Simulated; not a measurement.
# LiW, a composed functional: a self-consistent calculation at fixed positions

Program: an electronic-structure code (development build), plane waves with its own PAW datasets. The cell is a known structure type with other elements put in, at an estimated volume. It was generated, and needn't be a real material.

## Input

Lengths are in Å, energies in eV and positions fractional. Keys for the starting density, mixing and convergence are left out.

```yaml
crystal:
  lattice:
    - [0.0, 2.33895, 2.33895]
    - [2.33895, 0.0, 2.33895]
    - [2.33895, 2.33895, 0.0]
  atoms:
    - { symbol: Li, position: [0.0, 0.0, 0.0] }
    - { symbol: W, position: [0.5, 0.5, 0.5], spin: 1.0 }
kpoints:
  mp_grid: { grid: [7, 7, 7], shift: [0, 0, 0] }
magnetization:
  spin_polarized: true
scf:
  occupations: { method: gaussian, width: 0.0229 }
hamiltonian:
  pseudopotentials: { kind: paw }
  xc: { exchange: pbesol, correlation: pbesol, exx: { coeff: 0.35 } }
basis:
  ecutwfc: 420
```

## Result

- Free energy: -10504.1063 eV per cell, -5252.0531 eV per atom (its zero depends on the PAW datasets)
- Energy extrapolated to zero smearing: -10504.1062 eV per cell
- Valence electrons: 17
- k-points at the start of the run: 20
- Spin: collinear
- Total spin moment of the cell: about 0.5 μB

Electrons near each atom are the smooth valence density's integral over a sphere (radii in Å: Li 1.40, W 1.40). The spheres may overlap, only waves up to 11 Å⁻¹ are summed, and the values aren't ionic charges. The spin moments are the program's own, from other spheres that don't overlap.

| Atom | Electrons | Spin moment, μB |
|---|---|---|
| Li 1 | 4.55 | 0.06 |
| W 2 | 12.17 | 0.29 |

Long-wave Fourier components of the smooth valence density, as its integral over the cell times exp(-iG·r), in electrons:

| h k l | d, Å | Re | Im |
|---|---|---|---|
| 0 0 1 | 2.701 | -4.50 | 0.00 |
| 0 1 0 | 2.701 | -4.50 | 0.00 |
| 1 0 0 | 2.701 | -4.50 | 0.00 |
| 1 1 1 | 2.701 | -4.50 | 0.00 |
| 0 1 1 | 2.339 | 6.71 | 0.00 |
| 1 0 1 | 2.339 | 6.71 | 0.00 |
| 1 1 0 | 2.339 | 6.71 | 0.00 |
| 0 1 -1 | 1.654 | 3.81 | 0.00 |
| 1 0 -1 | 1.654 | 3.81 | 0.00 |
| 1 1 2 | 1.654 | 3.81 | 0.00 |
| 1 -1 0 | 1.654 | 3.81 | 0.00 |
| 1 2 1 | 1.654 | 3.81 | 0.00 |
| 2 1 1 | 1.654 | 3.81 | 0.00 |
| 0 1 2 | 1.410 | -0.34 | 0.00 |

A later search on this cell and these settings reached a lower state, so the state above isn't the ground state.
